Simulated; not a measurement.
# PdMg, a composed functional: a self-consistent calculation at fixed positions

Program: an electronic-structure code (development build), plane waves with its own PAW datasets. The cell is a crystal's, with a point defect. It was generated, and needn't be a real material.

## Input

Lengths are in Å, energies in eV and positions fractional. Keys for the starting density, mixing and convergence are left out.

```yaml
crystal:
  lattice:
    - [3.147579, 0.025342, 0.049031]
    - [0.025342, 3.239962, -0.018864]
    - [0.049031, -0.018864, 3.200836]
  atoms:
    - { symbol: Pd, position: [0.915887, 0.953474, 0.034956] }
    - { symbol: Mg, position: [0.53955, 0.529188, 0.544436] }
kpoints:
  mp_grid: { grid: [6, 6, 6], shift: [0.0, 0.5, 0.5] }
magnetization:
  spin_polarized: false
scf:
  occupations: { method: fermi_dirac }
  lower_state_search: "off"
hamiltonian:
  pseudopotentials: { kind: paw }
  xc: { exchange: r2scan, correlation: pbesol }
basis:
  ecutwfc: 500
```

## Result

- Free energy: -8923.2247 eV per cell, -4461.6123 eV per atom (its zero depends on the PAW datasets)
- Energy extrapolated to zero smearing: -8923.2101 eV per cell
- Valence electrons: 28
- k-points at the start of the run: 108
- Spin: not polarised

Electrons near each atom are the smooth valence density's integral over a sphere (radii in Å: Pd 1.40, Mg 1.40). The spheres may overlap, only waves up to 11 Å⁻¹ are summed, and the values aren't ionic charges.

| Atom | Electrons |
|---|---|
| Pd 1 | 17.39 |
| Mg 2 | 9.28 |

Long-wave Fourier components of the smooth valence density, as its integral over the cell times exp(-iG·r), in electrons:

| h k l | d, Å | Re | Im |
|---|---|---|---|
| 0 1 0 | 3.240 | 4.66 | 4.96 |
| 0 0 1 | 3.200 | 4.99 | -0.66 |
| 1 0 0 | 3.146 | 3.43 | 7.97 |
| 0 1 -1 | 2.290 | 13.9 | 4.96 |
| 1 0 1 | 2.279 | 13.8 | -0.42 |
| 1 1 0 | 2.275 | 11.6 | 3.87 |
| 0 1 1 | 2.263 | 14.3 | -2.11 |
| 1 -1 0 | 2.239 | 14.6 | 1.63 |
| 1 0 -1 | 2.209 | 12.3 | 5.98 |
| 1 1 1 | 1.867 | 1.29 | 7.34 |
| 1 -1 1 | 1.861 | 1.43 | 1.96 |
| 1 1 -1 | 1.842 | -2.12 | 6.42 |
| 1 -1 -1 | 1.809 | 0.37 | 1.62 |
| 0 2 0 | 1.620 | 8.83 | 1.03 |

This state isn't known to be the ground state.
